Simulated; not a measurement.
# Ag8Se4Ge, a composed functional: a self-consistent calculation at fixed positions

Program: an electronic-structure code (development build), plane waves with its own PAW datasets. The cell is a crystal's, with a point defect. It was generated, and needn't be a real material.

## Input

Lengths are in Å, energies in eV and positions fractional. Keys for the starting density, mixing and convergence are left out.

```yaml
crystal:
  lattice:
    - [7.223343, -0.079083, 0.098297]
    - [-0.048778, 4.199796, -0.112439]
    - [0.106621, -0.197736, 7.929246]
  atoms:
    - { symbol: Ag, position: [0.046246, 0.195547, 0.410647] }
    - { symbol: Ag, position: [0.49581, 0.785562, 0.911869] }
    - { symbol: Ag, position: [0.511738, 0.242674, 0.600944] }
    - { symbol: Ag, position: [0.949979, 0.720775, 0.094467] }
    - { symbol: Ag, position: [0.132037, 0.39829, 0.819432] }
    - { symbol: Ag, position: [0.389956, 0.608996, 0.309012] }
    - { symbol: Ag, position: [0.643444, 0.081811, 0.177937] }
    - { symbol: Ag, position: [0.847869, 0.914719, 0.679535] }
    - { symbol: Se, position: [0.210654, 0.185139, 0.163425] }
    - { symbol: Se, position: [0.296676, 0.86767, 0.622271] }
    - { symbol: Se, position: [0.748494, 0.347484, 0.847647] }
    - { symbol: Se, position: [0.794322, 0.678872, 0.366203] }
    - { symbol: Ge, position: [0.570744, 0.773252, 0.547973] }
kpoints:
  mp_grid: { grid: [3, 4, 3], shift: [0.5, 0.0, 0.0] }
magnetization:
  spin_polarized: false
scf:
  occupations: { method: fermi_dirac }
  lower_state_search: "off"
hamiltonian:
  pseudopotentials: { kind: paw }
  xc: { exchange: { rpbe: 0.44, pbe: 0.56 }, correlation: lyp }
total_charge: 2
basis:
  ecutwfc: 420
```

## Result

- Free energy: -86930.5302 eV per cell, -6686.9639 eV per atom (its zero depends on the PAW datasets)
- Energy extrapolated to zero smearing: -86930.4717 eV per cell
- Valence electrons: 228
- k-points at the start of the run: 19
- Spin: not polarised

Electrons near each atom are the smooth valence density's integral over a sphere (radii in Å: Ag 1.40, Se 1.40, Ge 1.40). The spheres may overlap, only waves up to 11 Å⁻¹ are summed, and the values aren't ionic charges.

| Atom | Electrons |
|---|---|
| Ag 1 | 18.13 |
| Ag 2 | 17.95 |
| Ag 3 | 18.84 |
| Ag 4 | 18.02 |
| Ag 5 | 17.88 |
| Ag 6 | 18.14 |
| Ag 7 | 17.99 |
| Ag 8 | 18.27 |
| Se 9 | 15.14 |
| Se 10 | 15.56 |
| Se 11 | 15.12 |
| Se 12 | 15.32 |
| Ge 13 | 14.63 |

Long-wave Fourier components of the smooth valence density, as its integral over the cell times exp(-iG·r), in electrons:

| h k l | d, Å | Re | Im |
|---|---|---|---|
| 0 0 1 | 7.919 | -15.0 | 2.59 |
| 1 0 0 | 7.220 | -12.3 | 11.2 |
| 1 0 1 | 5.406 | 7.29 | -5.68 |
| 1 0 -1 | 5.267 | 16.8 | 9.87 |
| 0 1 0 | 4.195 | 11.2 | 10.9 |
| 0 0 2 | 3.959 | -17.8 | -8.64 |
| 0 1 -1 | 3.788 | -12.7 | -3.03 |
| 1 -1 0 | 3.662 | 9.59 | 24.4 |
| 0 1 1 | 3.631 | -7.66 | -1.19 |
| 2 0 0 | 3.610 | 8.43 | -2.65 |
| 1 1 0 | 3.594 | -20.5 | -6.05 |
| 1 0 2 | 3.511 | -8.51 | 13.1 |
| 1 0 -2 | 3.434 | -5.60 | -7.71 |
| 1 -1 1 | 3.400 | -22.2 | -22.9 |

This state isn't known to be the ground state.
